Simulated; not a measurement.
# Mo6Bi2, r2SCAN: a self-consistent calculation at fixed positions

Program: an electronic-structure code (development build), plane waves with its own PAW datasets. The cell is a known structure type with other elements put in, then strained and with its atoms displaced. It was generated, and needn't be a real material.

## Input

Lengths are in Å, energies in eV and positions fractional. Keys for the starting density, mixing and convergence are left out.

```yaml
crystal:
  lattice:
    - [5.248355, -0.006393, -0.00263]
    - [-0.006393, 5.248901, -0.019625]
    - [-0.00263, -0.019625, 5.234304]
  atoms:
    - { symbol: Mo, position: [0.234307, 0.014867, 0.509322] }
    - { symbol: Mo, position: [0.527074, 0.76131, 0.999906] }
    - { symbol: Mo, position: [0.690751, 0.975455, 0.530693] }
    - { symbol: Mo, position: [0.519469, 0.215862, 0.986612] }
    - { symbol: Mo, position: [0.983734, 0.480108, 0.726648] }
    - { symbol: Mo, position: [0.018938, 0.469357, 0.262503] }
    - { symbol: Bi, position: [0.013863, 0.986997, 0.043691] }
    - { symbol: Bi, position: [0.545401, 0.491834, 0.499751] }
kpoints:
  mp_grid: { grid: [4, 4, 4], shift: [0.0, 0.0, 0.0] }
magnetization:
  spin_polarized: false
scf:
  occupations: { method: cold, width: 0.2334 }
  lower_state_search: "off"
hamiltonian:
  pseudopotentials: { kind: paw }
  xc: r2scan
basis:
  ecutwfc: 500
```

## Result

- Free energy: -54621.8662 eV per cell, -6827.7333 eV per atom (its zero depends on the PAW datasets)
- Energy extrapolated to zero smearing: -54621.8616 eV per cell
- Valence electrons: 114
- k-points at the start of the run: 36
- Spin: not polarised

Electrons near each atom are the smooth valence density's integral over a sphere (radii in Å: Mo 1.40, Bi 1.40). The spheres may overlap, only waves up to 11 Å⁻¹ are summed, and the values aren't ionic charges.

| Atom | Electrons |
|---|---|
| Mo 1 | 12.77 |
| Mo 2 | 12.78 |
| Mo 3 | 12.87 |
| Mo 4 | 12.77 |
| Mo 5 | 12.75 |
| Mo 6 | 12.77 |
| Bi 7 | 13.18 |
| Bi 8 | 13.27 |

Long-wave Fourier components of the smooth valence density, as its integral over the cell times exp(-iG·r), in electrons:

| h k l | d, Å | Re | Im |
|---|---|---|---|
| 0 1 0 | 5.249 | 3.34 | -2.32 |
| 1 0 0 | 5.248 | -2.48 | 4.71 |
| 0 0 1 | 5.234 | -2.83 | 0.51 |
| 0 1 -1 | 3.720 | 5.12 | 1.36 |
| 1 -1 0 | 3.716 | -2.21 | -1.24 |
| 1 0 -1 | 3.708 | 3.80 | 3.99 |
| 1 1 0 | 3.707 | -7.37 | -6.16 |
| 1 0 1 | 3.704 | -3.26 | -4.11 |
| 0 1 1 | 3.692 | 5.33 | 1.15 |
| 1 -1 1 | 3.037 | 1.63 | -1.21 |
| 1 1 -1 | 3.034 | 3.27 | 6.26 |
| 1 -1 -1 | 3.023 | -1.27 | 4.66 |
| 1 1 1 | 3.017 | 2.58 | 0.72 |
| 0 2 0 | 2.624 | 26.2 | 4.93 |

This state isn't known to be the ground state.
